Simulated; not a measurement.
# Hg4Br4S4Cu4, PBE: a self-consistent calculation at fixed positions

Program: an electronic-structure code (development build), plane waves with its own PAW datasets. The cell is strained, with displaced atoms. It was generated, and needn't be a real material.

## Input

Lengths are in Å, energies in eV and positions fractional. Keys for the starting density, mixing and convergence are left out.

```yaml
crystal:
  lattice:
    - [10.399206, -0.026808, -0.027847]
    - [-0.024598, 9.660616, 0.244235]
    - [-0.011513, 0.110047, 4.068012]
  atoms:
    - { symbol: Hg, position: [0.238346, 0.217111, 0.466213] }
    - { symbol: Hg, position: [0.74178, 0.778191, 0.502279] }
    - { symbol: Br, position: [0.254813, 0.986234, 0.001391] }
    - { symbol: Br, position: [0.736989, 0.015448, 0.975969] }
    - { symbol: Hg, position: [0.500858, 0.517572, 0.514306] }
    - { symbol: Hg, position: [0.005185, 0.497787, 0.553747] }
    - { symbol: S, position: [0.478392, 0.241848, 0.470984] }
    - { symbol: S, position: [0.517299, 0.772508, 0.52914] }
    - { symbol: S, position: [0.984856, 0.761049, 0.43321] }
    - { symbol: S, position: [0.01332, 0.247747, 0.528603] }
    - { symbol: Br, position: [0.272801, 0.529842, 0.019009] }
    - { symbol: Br, position: [0.734291, 0.436758, 0.032289] }
    - { symbol: Cu, position: [0.565913, 0.219691, 0.015417] }
    - { symbol: Cu, position: [0.430877, 0.79649, 0.014843] }
    - { symbol: Cu, position: [0.081225, 0.775065, 0.035783] }
    - { symbol: Cu, position: [0.930378, 0.189091, 0.964623] }
kpoints:
  mp_grid: { grid: [2, 2, 5], shift: [0.0, 0.0, 0.0] }
magnetization:
  spin_polarized: false
scf:
  occupations: { method: fermi_dirac }
  lower_state_search: "off"
hamiltonian:
  pseudopotentials: { kind: paw }
  xc: pbe
basis:
  ecutwfc: 420
```

## Result

- Free energy: -96498.2006 eV per cell, -6031.1375 eV per atom (its zero depends on the PAW datasets)
- Energy extrapolated to zero smearing: -96498.1873 eV per cell
- Valence electrons: 208
- k-points at the start of the run: 12
- Spin: not polarised

Electrons near each atom are the smooth valence density's integral over a sphere (radii in Å: Hg 1.40, Br 1.40, S 1.32, Cu 1.40). The spheres may overlap, only waves up to 11 Å⁻¹ are summed, and the values aren't ionic charges.

| Atom | Electrons |
|---|---|
| Hg 1 | 18.57 |
| Hg 2 | 18.56 |
| Br 3 | 6.06 |
| Br 4 | 6.08 |
| Hg 5 | 18.46 |
| Hg 6 | 18.47 |
| S 7 | 5.41 |
| S 8 | 5.49 |
| S 9 | 5.64 |
| S 10 | 5.60 |
| Br 11 | 6.02 |
| Br 12 | 6.01 |
| Cu 13 | 18.55 |
| Cu 14 | 18.51 |
| Cu 15 | 18.70 |
| Cu 16 | 18.55 |

Long-wave Fourier components of the smooth valence density, as its integral over the cell times exp(-iG·r), in electrons:

| h k l | d, Å | Re | Im |
|---|---|---|---|
| 1 0 0 | 10.399 | -2.73 | -2.08 |
| 0 1 0 | 9.650 | -9.93 | 1.11 |
| 1 -1 0 | 7.091 | 4.02 | 4.38 |
| 1 1 0 | 7.056 | -2.20 | -2.38 |
| 2 0 0 | 5.199 | 40.0 | -6.15 |
| 0 2 0 | 4.825 | -55.1 | -4.55 |
| 2 -1 0 | 4.587 | -27.5 | 3.01 |
| 2 1 0 | 4.568 | -25.9 | 3.68 |
| 1 -2 0 | 4.385 | 2.06 | 6.18 |
| 1 2 0 | 4.369 | -1.08 | -5.22 |
| 0 0 1 | 4.064 | 6.86 | -1.39 |
| 0 1 1 | 3.817 | 42.1 | -6.74 |
| 1 0 -1 | 3.792 | 4.64 | -6.68 |
| 1 0 1 | 3.778 | -8.62 | 4.17 |

This state isn't known to be the ground state.
